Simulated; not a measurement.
# CuS, LDA with spin-orbit coupling: a self-consistent calculation at fixed positions

Program: an electronic-structure code (development build), plane waves with its own PAW datasets. The cell is a known structure type with other elements put in, then strained and with its atoms displaced. It was generated, and needn't be a real material.

## Input

Lengths are in Å, energies in eV and positions fractional. Keys for the starting density, mixing and convergence are left out.

```yaml
crystal:
  lattice:
    - [-0.019042, 2.422476, 2.455212]
    - [2.432117, -0.023901, 2.460071]
    - [2.42919, 2.424408, -0.020974]
  atoms:
    - { symbol: Cu, position: [0.992434, 0.029738, 0.974708], spin: 1, spin_axis: [0.70779, 0.7064, -0.00611] }
    - { symbol: S, position: [0.56573, 0.462458, 0.442014] }
kpoints:
  mp_grid: { grid: [6, 6, 6], shift: [0.5, 0.5, 0.0] }
magnetization:
  noncollinear: true
  spin_orbit: true
scf:
  occupations: { method: fermi_dirac, width: 0.0804 }
hamiltonian:
  pseudopotentials: { kind: paw_fr }
  xc: lda
basis:
  ecutwfc: 420
```

## Result

- Free energy: -7425.7313 eV per cell, -3712.8656 eV per atom (its zero depends on the PAW datasets)
- Energy extrapolated to zero smearing: -7425.7158 eV per cell
- Valence electrons: 25
- k-points at the start of the run: 216
- Spin: spinor wavefunctions, with every site's spin moment under 0.01 μB

Electrons near each atom are the smooth valence density's integral over a sphere (radii in Å: Cu 1.40, S 1.32). The spheres may overlap, only waves up to 11 Å⁻¹ are summed, and the values aren't ionic charges.

| Atom | Electrons |
|---|---|
| Cu 1 | 18.65 |
| S 2 | 5.39 |

Long-wave Fourier components of the smooth valence density, as the integral over the cell of the density times exp(-iG·r), in electrons:

| h k l | d, Å | Re | Im |
|---|---|---|---|
| 0 1 0 | 2.839 | 11.6 | -3.20 |
| 0 0 1 | 2.834 | 11.8 | 1.39 |
| 1 0 0 | 2.831 | 12.0 | 1.64 |
| 1 1 1 | 2.802 | 11.8 | -0.16 |
| 1 1 0 | 2.468 | 14.7 | -2.12 |
| 0 1 1 | 2.440 | 14.4 | 0.51 |
| 1 0 1 | 2.435 | 14.3 | 2.61 |
| 0 1 -1 | 1.743 | 9.83 | -3.47 |
| 1 0 -1 | 1.741 | 10.2 | -1.34 |
| 1 -1 0 | 1.732 | 9.98 | 2.15 |
| 1 2 1 | 1.729 | 10.2 | -1.54 |
| 2 1 1 | 1.724 | 10.3 | 0.60 |
| 1 1 2 | 1.716 | 10.0 | 1.91 |
| 1 1 -1 | 1.491 | 8.18 | -2.50 |

This state isn't known to be the ground state.
